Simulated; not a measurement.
# Ba3In2O5Cl2, PBE: a self-consistent calculation at fixed positions

Program: an electronic-structure code (development build), plane waves with its own PAW datasets. The cell is a crystal's, with a point defect. It was generated, and needn't be a real material.

## Input

Lengths are in Å, energies in eV and positions fractional. Keys for the starting density, mixing and convergence are left out.

```yaml
crystal:
  lattice:
    - [-0.003744, 4.500371, 0.075324]
    - [4.297968, -0.003744, -0.000786]
    - [2.149426, 2.026665, -12.633607]
  atoms:
    - { symbol: Ba, position: [0.497591, 0.500248, 0.985871] }
    - { symbol: Ba, position: [0.338466, 0.337251, 0.340767] }
    - { symbol: Ba, position: [0.685191, 0.667324, 0.685307] }
    - { symbol: In, position: [0.104843, 0.103389, 0.833296] }
    - { symbol: In, position: [0.924378, 0.895068, 0.161305] }
    - { symbol: O, position: [0.17931, 0.219592, 0.599249] }
    - { symbol: Cl, position: [0.81179, 0.77591, 0.386917] }
    - { symbol: Cl, position: [0.626036, 0.084104, 0.804109] }
    - { symbol: O, position: [0.051213, 0.575861, 0.825363] }
    - { symbol: O, position: [0.43939, 0.909929, 0.182469] }
    - { symbol: O, position: [0.971002, 0.436459, 0.184866] }
    - { symbol: O, position: [0.010329, 0.001913, 0.989641] }
kpoints:
  mp_grid: { grid: [4, 4, 2], shift: [0.0, 0.5, 0.5] }
magnetization:
  spin_polarized: false
scf:
  occupations: { method: fermi_dirac }
  lower_state_search: "off"
hamiltonian:
  pseudopotentials: { kind: paw }
  xc: pbe
total_charge: -1
basis:
  ecutwfc: 420
```

## Result

- Free energy: -34037.3205 eV per cell, -2836.4434 eV per atom (its zero depends on the PAW datasets)
- Energy extrapolated to zero smearing: -34037.2914 eV per cell
- Valence electrons: 101
- k-points at the start of the run: 16
- Spin: not polarised

Electrons near each atom are the smooth valence density's integral over a sphere (radii in Å: Ba 1.40, In 1.40, O 0.95, Cl 1.28). The spheres may overlap, only waves up to 11 Å⁻¹ are summed, and the values aren't ionic charges.

| Atom | Electrons |
|---|---|
| Ba 1 | 7.36 |
| Ba 2 | 7.36 |
| Ba 3 | 7.51 |
| In 4 | 12.15 |
| In 5 | 11.69 |
| O 6 | 5.41 |
| Cl 7 | 6.29 |
| Cl 8 | 6.70 |
| O 9 | 5.67 |
| O 10 | 5.57 |
| O 11 | 5.64 |
| O 12 | 5.68 |

Long-wave Fourier components of the smooth valence density, as its integral over the cell times exp(-iG·r), in electrons:

| h k l | d, Å | Re | Im |
|---|---|---|---|
| 0 0 1 | 12.665 | 19.1 | 1.98 |
| 0 0 2 | 6.333 | -18.8 | 3.17 |
| 1 0 0 | 4.455 | 16.9 | -0.96 |
| 1 0 1 | 4.403 | 11.6 | 0.63 |
| 0 1 1 | 4.238 | 16.7 | 2.30 |
| 0 1 0 | 4.237 | 10.2 | 0.41 |
| 0 0 3 | 4.222 | -13.2 | -0.11 |
| 1 0 -1 | 4.028 | 4.79 | -0.88 |
| 1 0 2 | 3.915 | 1.37 | -3.46 |
| 0 1 2 | 3.831 | 4.00 | -4.14 |
| 0 1 -1 | 3.830 | -0.89 | 1.95 |
| 1 0 -2 | 3.422 | -8.12 | -1.86 |
| 1 0 3 | 3.308 | -7.17 | 3.46 |
| 0 1 3 | 3.278 | -5.30 | -1.61 |

This state isn't known to be the ground state.
